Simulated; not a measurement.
# SO4ZnNbF6Li2, a composed functional: a self-consistent calculation at fixed positions

Program: an electronic-structure code (development build), plane waves with its own PAW datasets. The cell is a stack of two films. It was generated, and needn't be a real material.

## Input

Lengths are in Å, energies in eV and positions fractional. Keys for the starting density, mixing and convergence are left out.

```yaml
crystal:
  lattice:
    - [5.139683, -0.044024, -0.139398]
    - [2.607967, -4.354334, -0.164776]
    - [-0.261751, 0.206147, 9.464347]
  atoms:
    - { symbol: S, position: [0.146217, 0.173316, 0.208032] }
    - { symbol: O, position: [0.994405, 0.995647, 0.14627] }
    - { symbol: O, position: [0.508964, 0.996935, 0.141752] }
    - { symbol: O, position: [0.204307, 0.158759, 0.365025] }
    - { symbol: O, position: [0.982656, 0.495822, 0.1336] }
    - { symbol: Zn, position: [0.831416, 0.84212, 0.090058] }
    - { symbol: Nb, position: [0.95254, 0.976623, 0.653915] }
    - { symbol: F, position: [0.580501, 0.335156, 0.784444] }
    - { symbol: F, position: [0.275609, 0.967356, 0.790355] }
    - { symbol: F, position: [0.967113, 0.613333, 0.798349] }
    - { symbol: F, position: [0.579773, 0.983895, 0.550601] }
    - { symbol: F, position: [0.302588, 0.590658, 0.543403] }
    - { symbol: F, position: [0.950973, 0.315763, 0.549876] }
    - { symbol: Li, position: [0.255887, 0.312463, 0.909479] }
    - { symbol: Li, position: [0.598376, 0.645087, 0.92355] }
kpoints:
  mp_grid: { grid: [4, 4, 2], shift: [0.0, 0.0, 0.5] }
magnetization:
  spin_polarized: true
scf:
  occupations: { method: fermi_dirac }
hamiltonian:
  pseudopotentials: { kind: paw }
  xc: { exchange: { pbe: 0.28, rpw86: 0.72 }, correlation: lyp }
basis:
  ecutwfc: 420
```

## Result

- Free energy: -16415.7149 eV per cell, -1094.3810 eV per atom (its zero depends on the PAW datasets)
- Energy extrapolated to zero smearing: -16415.6524 eV per cell
- Valence electrons: 103
- k-points at the start of the run: 16
- Spin: collinear
- Total spin moment of the cell: about 0.7 μB

Electrons near each atom are the smooth valence density's integral over a sphere (radii in Å: S 1.32, O 0.95, Zn 1.40, Nb 1.40, F 0.96, Li 1.40). The spheres may overlap, only waves up to 11 Å⁻¹ are summed, and the values aren't ionic charges. The spin moments are the program's own, from other spheres that don't overlap.

| Atom | Electrons | Spin moment, μB |
|---|---|---|
| S 1 | 8.28 | 0.00 |
| O 2 | 6.20 | 0.00 |
| O 3 | 6.00 | 0.00 |
| O 4 | 5.74 | 0.00 |
| O 5 | 6.04 | 0.00 |
| Zn 6 | 15.74 | 0.00 |
| Nb 7 | 11.01 | 0.36 |
| F 8 | 6.68 | 0.01 |
| F 9 | 6.72 | 0.01 |
| F 10 | 6.68 | 0.01 |
| F 11 | 6.61 | 0.00 |
| F 12 | 6.60 | 0.02 |
| F 13 | 6.63 | 0.02 |
| Li 14 | 3.23 | 0.00 |
| Li 15 | 2.82 | 0.00 |

Long-wave Fourier components of the smooth valence density, as its integral over the cell times exp(-iG·r), in electrons:

| h k l | d, Å | Re | Im |
|---|---|---|---|
| 0 0 1 | 9.447 | 1.54 | 9.34 |
| 0 0 2 | 4.724 | -4.84 | -27.6 |
| 1 1 0 | 4.446 | -10.0 | 3.89 |
| 1 0 0 | 4.386 | 18.3 | 0.52 |
| 0 1 0 | 4.329 | 18.2 | 0.01 |
| 1 1 -1 | 4.134 | -6.66 | -9.53 |
| 1 0 -1 | 4.016 | 3.28 | 13.1 |
| 0 1 -1 | 4.001 | 2.09 | 16.7 |
| 1 0 1 | 3.941 | 2.06 | 4.14 |
| 1 1 1 | 3.920 | -13.8 | 20.0 |
| 0 1 1 | 3.873 | -1.02 | 2.98 |
| 1 1 -2 | 3.355 | -17.4 | 5.41 |
| 0 1 -2 | 3.262 | -13.5 | 20.2 |
| 1 0 -2 | 3.254 | -18.8 | 19.1 |

This state isn't known to be the ground state.
